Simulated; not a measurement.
# BiZn2, PBE: a self-consistent calculation at fixed positions

Program: an electronic-structure code (development build), plane waves with its own PAW datasets. The cell is a known structure type with other elements put in, at an estimated volume. It was generated, and needn't be a real material.

## Input

Lengths are in Å, energies in eV and positions fractional. Keys for the starting density, mixing and convergence are left out.

```yaml
crystal:
  lattice:
    - [0.0, 3.325407, 3.325407]
    - [3.325407, 0.0, 3.325407]
    - [3.325407, 3.325407, 0.0]
  atoms:
    - { symbol: Bi, position: [0.0, 0.0, 0.0] }
    - { symbol: Zn, position: [0.25, 0.25, 0.25] }
    - { symbol: Zn, position: [0.75, 0.75, 0.75] }
kpoints:
  mp_grid: { grid: [5, 5, 5], shift: [0.0, 0.0, 0.0] }
magnetization:
  spin_polarized: false
scf:
  occupations: { method: fermi_dirac }
  lower_state_search: "off"
hamiltonian:
  pseudopotentials: { kind: paw }
  xc: pbe
basis:
  ecutwfc: 420
```

## Result

- Free energy: -19033.9466 eV per cell, -6344.6489 eV per atom (its zero depends on the PAW datasets)
- Energy extrapolated to zero smearing: -19033.9201 eV per cell
- Valence electrons: 39
- k-points at the start of the run: 10
- Spin: not polarised

Electrons near each atom are the smooth valence density's integral over a sphere (radii in Å: Bi 1.40, Zn 1.40). The spheres may overlap, only waves up to 11 Å⁻¹ are summed, and the values aren't ionic charges.

| Atom | Electrons |
|---|---|
| Bi 1 | 12.87 |
| Zn 2 | 11.03 |
| Zn 3 | 11.03 |

Long-wave Fourier components of the smooth valence density, as its integral over the cell times exp(-iG·r), in electrons:

| h k l | d, Å | Re | Im |
|---|---|---|---|
| 0 0 1 | 3.840 | 9.88 | 0.00 |
| 0 1 0 | 3.840 | 9.88 | 0.00 |
| 1 0 0 | 3.840 | 9.88 | 0.00 |
| 1 1 1 | 3.840 | 9.88 | 0.00 |
| 0 1 1 | 3.325 | -8.99 | 0.00 |
| 1 0 1 | 3.325 | -8.99 | 0.00 |
| 1 1 0 | 3.325 | -8.99 | 0.00 |
| 0 1 -1 | 2.351 | 20.2 | 0.00 |
| 1 0 -1 | 2.351 | 20.2 | 0.00 |
| 1 1 2 | 2.351 | 20.2 | 0.00 |
| 1 2 1 | 2.351 | 20.2 | 0.00 |
| 1 -1 0 | 2.351 | 20.2 | 0.00 |
| 2 1 1 | 2.351 | 20.2 | 0.00 |
| 0 1 2 | 2.005 | 4.33 | 0.00 |

This state isn't known to be the ground state.
